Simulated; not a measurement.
# GeBaP2O8, PBE: a self-consistent calculation at fixed positions

Program: an electronic-structure code (development build), plane waves with its own PAW datasets. The cell is strained, with displaced atoms. It was generated, and needn't be a real material.

## Input

Lengths are in Å, energies in eV and positions fractional. Keys for the starting density, mixing and convergence are left out.

```yaml
crystal:
  lattice:
    - [4.030341, 2.580802, 0.016511]
    - [4.016743, -2.559458, -0.012882]
    - [0.669387, -0.042722, -7.783412]
  atoms:
    - { symbol: Ge, position: [0.002355, 0.991262, 0.001561] }
    - { symbol: Ba, position: [0.00859, 0.995705, 0.497388] }
    - { symbol: P, position: [0.363471, 0.38651, 0.805838] }
    - { symbol: P, position: [0.624617, 0.628134, 0.199621] }
    - { symbol: O, position: [0.230066, 0.231, 0.956088] }
    - { symbol: O, position: [0.778564, 0.765636, 0.050651] }
    - { symbol: O, position: [0.313856, 0.317863, 0.613] }
    - { symbol: O, position: [0.683131, 0.693433, 0.382693] }
    - { symbol: O, position: [0.721333, 0.220689, 0.830752] }
    - { symbol: O, position: [0.772805, 0.260882, 0.169235] }
    - { symbol: O, position: [0.275991, 0.75996, 0.170772] }
    - { symbol: O, position: [0.23066, 0.722924, 0.829226] }
kpoints:
  mp_grid: { grid: [4, 4, 3], shift: [0.0, 0.5, 0.0] }
magnetization:
  spin_polarized: false
scf:
  occupations: { method: fermi_dirac, width: 0.0444 }
  lower_state_search: "off"
hamiltonian:
  pseudopotentials: { kind: paw }
  xc: pbe
basis:
  ecutwfc: 420
```

## Result

- Free energy: -16302.7548 eV per cell, -1358.5629 eV per atom (its zero depends on the PAW datasets)
- Energy extrapolated to zero smearing: -16302.7548 eV per cell
- Valence electrons: 82
- k-points at the start of the run: 24
- Spin: not polarised

Electrons near each atom are the smooth valence density's integral over a sphere (radii in Å: Ge 1.40, Ba 1.40, P 1.39, O 0.95). The spheres may overlap, only waves up to 11 Å⁻¹ are summed, and the values aren't ionic charges.

| Atom | Electrons |
|---|---|
| Ge 1 | 14.62 |
| Ba 2 | 7.32 |
| P 3 | 9.33 |
| P 4 | 9.07 |
| O 5 | 5.90 |
| O 6 | 5.93 |
| O 7 | 5.77 |
| O 8 | 5.83 |
| O 9 | 5.92 |
| O 10 | 5.89 |
| O 11 | 5.96 |
| O 12 | 6.02 |

Long-wave Fourier components of the smooth valence density, as the integral over the cell of the density times exp(-iG·r), in electrons:

| h k l | d, Å | Re | Im |
|---|---|---|---|
| 0 0 1 | 7.783 | 20.9 | -0.65 |
| 1 0 0 | 4.340 | 9.97 | -0.69 |
| 0 1 0 | 4.315 | 9.90 | 1.02 |
| 1 1 0 | 4.009 | 18.4 | 1.75 |
| 0 0 2 | 3.892 | 10.7 | -0.26 |
| 0 1 1 | 3.866 | 20.8 | -0.14 |
| 1 0 1 | 3.850 | 21.4 | -0.11 |
| 1 0 -1 | 3.733 | -3.22 | 0.36 |
| 1 1 1 | 3.695 | -2.04 | 1.02 |
| 0 1 -1 | 3.688 | -3.39 | 0.66 |
| 1 1 -1 | 3.446 | 22.9 | 1.04 |
| 0 1 2 | 2.973 | 12.6 | 0.13 |
| 1 0 2 | 2.951 | 13.1 | -1.14 |
| 1 1 2 | 2.920 | -2.53 | -0.09 |

This state isn't known to be the ground state.
